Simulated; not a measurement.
# GdInPd2, PBE: a self-consistent calculation at fixed positions

Program: an electronic-structure code (development build), plane waves with its own PAW datasets. The cell matches entry 1523492 of the Crystallography Open Database, at 1.002 times its volume per atom.

## Input

Lengths are in Å, energies in eV and positions fractional. Keys for the starting density, mixing and convergence are left out.

```yaml
crystal:
  lattice:
    - [0.0, 3.380433, 3.380433]
    - [3.380433, 0.0, 3.380433]
    - [3.380433, 3.380433, 0.0]
  atoms:
    - { symbol: Gd, position: [0.5, 0.5, 0.5] }
    - { symbol: In, position: [0.0, 0.0, 0.0] }
    - { symbol: Pd, position: [0.25, 0.25, 0.25] }
    - { symbol: Pd, position: [0.75, 0.75, 0.75] }
kpoints:
  mp_grid: { grid: [5, 5, 5], shift: [0.0, 0.0, 0.0] }
magnetization:
  spin_polarized: false
scf:
  occupations: { method: fermi_dirac }
  lower_state_search: "off"
hamiltonian:
  pseudopotentials: { kind: paw }
  xc: pbe
basis:
  ecutwfc: 420
```

## Result

- Free energy: -28871.6378 eV per cell, -7217.9094 eV per atom (its zero depends on the PAW datasets)
- Energy extrapolated to zero smearing: -28871.2050 eV per cell
- Valence electrons: 67
- k-points at the start of the run: 10
- Spin: not polarised

Electrons near each atom are the smooth valence density's integral over a sphere (radii in Å: Gd 1.40, In 1.40, Pd 1.40). The spheres may overlap, only waves up to 11 Å⁻¹ are summed, and the values aren't ionic charges.

| Atom | Electrons |
|---|---|
| Gd 1 | 15.98 |
| In 2 | 11.55 |
| Pd 3 | 17.30 |
| Pd 4 | 17.30 |

Long-wave Fourier components of the smooth valence density, as its integral over the cell times exp(-iG·r), in electrons:

| h k l | d, Å | Re | Im |
|---|---|---|---|
| 0 0 1 | 3.903 | -3.54 | 0.00 |
| 0 1 0 | 3.903 | -3.54 | 0.00 |
| 1 0 0 | 3.903 | -3.54 | 0.00 |
| 1 1 1 | 3.903 | -3.54 | 0.00 |
| 0 1 1 | 3.380 | -5.56 | 0.00 |
| 1 0 1 | 3.380 | -5.56 | 0.00 |
| 1 1 0 | 3.380 | -5.56 | 0.00 |
| 0 1 -1 | 2.390 | 33.1 | 0.00 |
| 1 0 -1 | 2.390 | 33.1 | 0.00 |
| 1 1 2 | 2.390 | 33.1 | 0.00 |
| 1 2 1 | 2.390 | 33.1 | 0.00 |
| 1 -1 0 | 2.390 | 33.1 | 0.00 |
| 2 1 1 | 2.390 | 33.1 | 0.00 |
| 0 1 2 | 2.038 | -1.93 | 0.00 |

This state isn't known to be the ground state.
